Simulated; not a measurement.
# La2Se4W2O2, r2SCAN: a self-consistent calculation at fixed positions

Program: an electronic-structure code (development build), plane waves with its own PAW datasets. The cell is a known structure type with other elements put in, at an estimated volume. It was generated, and needn't be a real material.

## Input

Lengths are in Å, energies in eV and positions fractional. Keys for the starting density, mixing and convergence are left out.

```yaml
crystal:
  lattice:
    - [0.0, 3.885319, 0.0]
    - [5.855375, -1.942659, 0.0]
    - [0.028227, 0.0, -8.435422]
  atoms:
    - { symbol: La, position: [0.23032, 0.46064, 0.80207] }
    - { symbol: La, position: [0.76968, 0.53936, 0.19793] }
    - { symbol: Se, position: [0.95307, 0.90614, 0.80056] }
    - { symbol: Se, position: [0.04693, 0.09386, 0.19944] }
    - { symbol: Se, position: [0.64068, 0.28136, 0.53517] }
    - { symbol: Se, position: [0.35932, 0.71864, 0.46483] }
    - { symbol: W, position: [0.5, 0.0, 0.0] }
    - { symbol: W, position: [0.0, 0.0, 0.5] }
    - { symbol: O, position: [0.6629, 0.3258, 0.9418] }
    - { symbol: O, position: [0.3371, 0.6742, 0.0582] }
kpoints:
  mp_grid: { grid: [5, 3, 2], shift: [0.5, 0.0, 0.0] }
magnetization:
  spin_polarized: false
scf:
  occupations: { method: cold, width: 0.1433 }
  lower_state_search: "off"
hamiltonian:
  pseudopotentials: { kind: paw }
  xc: r2scan
basis:
  ecutwfc: 500
```

## Result

- Free energy: -56384.2012 eV per cell, -5638.4201 eV per atom (its zero depends on the PAW datasets)
- Energy extrapolated to zero smearing: -56384.1957 eV per cell
- Valence electrons: 126
- k-points at the start of the run: 16
- Spin: not polarised

Electrons near each atom are the smooth valence density's integral over a sphere (radii in Å: La 1.40, Se 1.40, W 1.40, O 0.95). The spheres may overlap, only waves up to 11 Å⁻¹ are summed, and the values aren't ionic charges.

| Atom | Electrons |
|---|---|
| La 1 | 8.20 |
| La 2 | 8.20 |
| Se 3 | 15.30 |
| Se 4 | 15.30 |
| Se 5 | 15.28 |
| Se 6 | 15.28 |
| W 7 | 12.68 |
| W 8 | 12.44 |
| O 9 | 5.80 |
| O 10 | 5.80 |

Long-wave Fourier components of the smooth valence density, as its integral over the cell times exp(-iG·r), in electrons:

| h k l | d, Å | Re | Im |
|---|---|---|---|
| 0 0 1 | 8.435 | -3.32 | 0.00 |
| 0 1 0 | 5.855 | 20.6 | 0.00 |
| 0 1 1 | 4.818 | 1.46 | 0.00 |
| 0 1 -1 | 4.803 | 5.05 | 0.00 |
| 0 0 2 | 4.218 | 20.1 | 0.00 |
| 1 0 0 | 3.688 | 4.08 | 0.00 |
| 1 -1 0 | 3.688 | 4.08 | 0.00 |
| 0 1 2 | 3.428 | -9.76 | 0.00 |
| 0 1 -2 | 3.417 | 11.5 | 0.00 |
| 1 -1 -1 | 3.380 | -3.64 | 0.00 |
| 1 0 1 | 3.380 | -3.64 | 0.00 |
| 1 0 -1 | 3.378 | 5.13 | 0.00 |
| 1 -1 1 | 3.378 | 5.13 | 0.00 |
| 0 2 0 | 2.928 | 4.37 | 0.00 |

This state isn't known to be the ground state.
